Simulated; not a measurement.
# Se4In2Zn, a composed functional: a self-consistent calculation at fixed positions

Program: an electronic-structure code (development build), plane waves with its own PAW datasets. The cell is strained, with displaced atoms. It was generated, and needn't be a real material.

## Input

Lengths are in Å, energies in eV and positions fractional. Keys for the starting density, mixing and convergence are left out.

```yaml
crystal:
  lattice:
    - [0.014607, 5.706783, -0.031553]
    - [5.766831, 0.014607, -0.020305]
    - [2.91102, 2.892243, -5.723142]
  atoms:
    - { symbol: Se, position: [0.417623, 0.363288, 0.716136] }
    - { symbol: Se, position: [0.666388, 0.075408, 0.244115] }
    - { symbol: Se, position: [0.882079, 0.866119, 0.739095] }
    - { symbol: Se, position: [0.12496, 0.640636, 0.26028] }
    - { symbol: In, position: [0.784718, 0.291273, 0.480361] }
    - { symbol: Zn, position: [0.998772, 0.033291, 0.023568] }
    - { symbol: In, position: [0.498775, 0.480157, 0.999377] }
kpoints:
  mp_grid: { grid: [2, 2, 2], shift: [0, 0, 0] }
magnetization:
  spin_polarized: false
scf:
  occupations: { method: fermi_dirac }
hamiltonian:
  pseudopotentials: { kind: paw }
  xc:
    exchange: pbe
    correlation: pbe
    exx: { coeff: 0.366, omega: 0.101 }
basis:
  ecutwfc: 420
```

## Result

The hybrid ran on the mesh above. Its free energy and density were then corrected to a 4×4×3 mesh, by adding the change that a PBE run showed between the two meshes.

- Free energy: -36413.5495 eV per cell, -5201.9356 eV per atom (its zero depends on the PAW datasets)
- Valence electrons: 102
- k-points at the start of the run: 8
- Spin: not polarised

Electrons near each atom are the smooth valence density's integral over a sphere (radii in Å: Se 1.40, In 1.40, Zn 1.40). The spheres may overlap, only waves up to 11 Å⁻¹ are summed, and the values aren't ionic charges.

| Atom | Electrons |
|---|---|
| Se 1 | 15.34 |
| Se 2 | 15.38 |
| Se 3 | 15.08 |
| Se 4 | 15.26 |
| In 5 | 11.86 |
| Zn 6 | 11.70 |
| In 7 | 11.43 |

Long-wave Fourier components of the smooth valence density, as the integral over the cell of the density times exp(-iG·r), in electrons:

| h k l | d, Å | Re | Im |
|---|---|---|---|
| 0 0 1 | 5.697 | 6.14 | -3.03 |
| 0 1 1 | 5.160 | 7.40 | 2.70 |
| 0 1 0 | 5.131 | 0.97 | -9.06 |
| 1 0 1 | 5.125 | -0.57 | -14.3 |
| 1 0 0 | 5.080 | 3.26 | 14.8 |
| 1 1 1 | 4.066 | 9.18 | -1.01 |
| 1 -1 0 | 4.046 | 10.4 | 0.78 |
| 1 1 2 | 3.330 | 27.1 | -50.8 |
| 1 -1 1 | 3.303 | 32.3 | 45.7 |
| 1 -1 -1 | 3.294 | 11.5 | -40.7 |
| 1 1 0 | 3.290 | 26.5 | 41.7 |
| 0 1 2 | 3.182 | -7.85 | -16.7 |
| 1 0 2 | 3.178 | -0.84 | 5.26 |
| 0 1 -1 | 3.162 | 2.21 | 8.71 |

This state isn't known to be the ground state.
